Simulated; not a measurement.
# CuN2C2S2, r2SCAN with spin-orbit coupling: a self-consistent calculation at fixed positions

Program: an electronic-structure code (development build), plane waves with its own PAW datasets. The cell is a known structure type with other elements put in, at an estimated volume. It was generated, and needn't be a real material.

## Input

Lengths are in Å, energies in eV and positions fractional. Keys for the starting density, mixing and convergence are left out.

```yaml
crystal:
  lattice:
    - [0.0, 3.872599, 0.0]
    - [5.404821, -1.936299, 0.0]
    - [1.641496, 0.0, -5.980624]
  atoms:
    - { symbol: Cu, position: [0.0, 0.0, 0.0], spin: 1, spin_axis: [0.26468, 0.0, -0.96434] }
    - { symbol: "N", position: [0.8555, 0.711, 0.8277] }
    - { symbol: "N", position: [0.1445, 0.289, 0.1723] }
    - { symbol: C, position: [0.7535, 0.507, 0.7722] }
    - { symbol: C, position: [0.2465, 0.493, 0.2278] }
    - { symbol: S, position: [0.6257, 0.2514, 0.7279] }
    - { symbol: S, position: [0.3743, 0.7486, 0.2721] }
kpoints:
  mp_grid: { grid: [5, 4, 3], shift: [0.0, 0.0, 0.5] }
magnetization:
  noncollinear: true
  spin_orbit: true
scf:
  occupations: { method: fermi_dirac, width: 0.0359 }
hamiltonian:
  pseudopotentials: { kind: paw_fr }
  xc: r2scan
basis:
  ecutwfc: 500
```

## Result

- Free energy: -9709.7482 eV per cell, -1387.1069 eV per atom (its zero depends on the PAW datasets)
- Energy extrapolated to zero smearing: -9709.7416 eV per cell
- Valence electrons: 49
- k-points at the start of the run: 31
- Spin: spinor wavefunctions
- Total spin moment of the cell: about (0.3, 0.0, -1.0) μB

Electrons near each atom are the smooth valence density's integral over a sphere (radii in Å: Cu 1.40, N 1.02, C 1.06, S 1.32). The spheres may overlap, only waves up to 11 Å⁻¹ are summed, and the values aren't ionic charges. The spin moments are the program's own, under a smooth weight round each atom that overlaps its neighbours', so an atom can show some of a neighbour's spin and they needn't add up to the total.

| Atom | Electrons | Spin moment (x, y, z), μB |
|---|---|---|
| Cu 1 | 18.16 | 0.12, 0.00, -0.45 |
| N 2 | 5.16 | 0.04, 0.00, -0.15 |
| N 3 | 5.16 | 0.04, 0.00, -0.15 |
| C 4 | 4.89 | 0.01, 0.00, -0.04 |
| C 5 | 4.89 | 0.01, 0.00, -0.04 |
| S 6 | 5.96 | 0.02, 0.00, -0.09 |
| S 7 | 5.96 | 0.02, 0.00, -0.09 |

Long-wave Fourier components of the smooth valence density, as the integral over the cell of the density times exp(-iG·r), in electrons:

| h k l | d, Å | Re | Im |
|---|---|---|---|
| 0 0 1 | 5.981 | 21.3 | 0.00 |
| 0 1 0 | 5.212 | 8.38 | 0.00 |
| 0 1 1 | 4.574 | 15.4 | 0.00 |
| 1 0 0 | 3.630 | 15.7 | 0.00 |
| 1 -1 0 | 3.630 | 15.7 | 0.00 |
| 0 1 -1 | 3.498 | 14.1 | 0.00 |
| 1 0 1 | 3.239 | 3.73 | 0.00 |
| 1 -1 -1 | 3.239 | 3.73 | 0.00 |
| 0 0 2 | 2.990 | 1.58 | 0.00 |
| 1 0 -1 | 2.984 | 29.4 | 0.00 |
| 1 -1 1 | 2.984 | 29.4 | 0.00 |
| 0 1 2 | 2.953 | 12.8 | 0.00 |
| 0 2 1 | 2.661 | 15.0 | 0.00 |
| 0 2 0 | 2.606 | 7.93 | 0.00 |

This state isn't known to be the ground state.
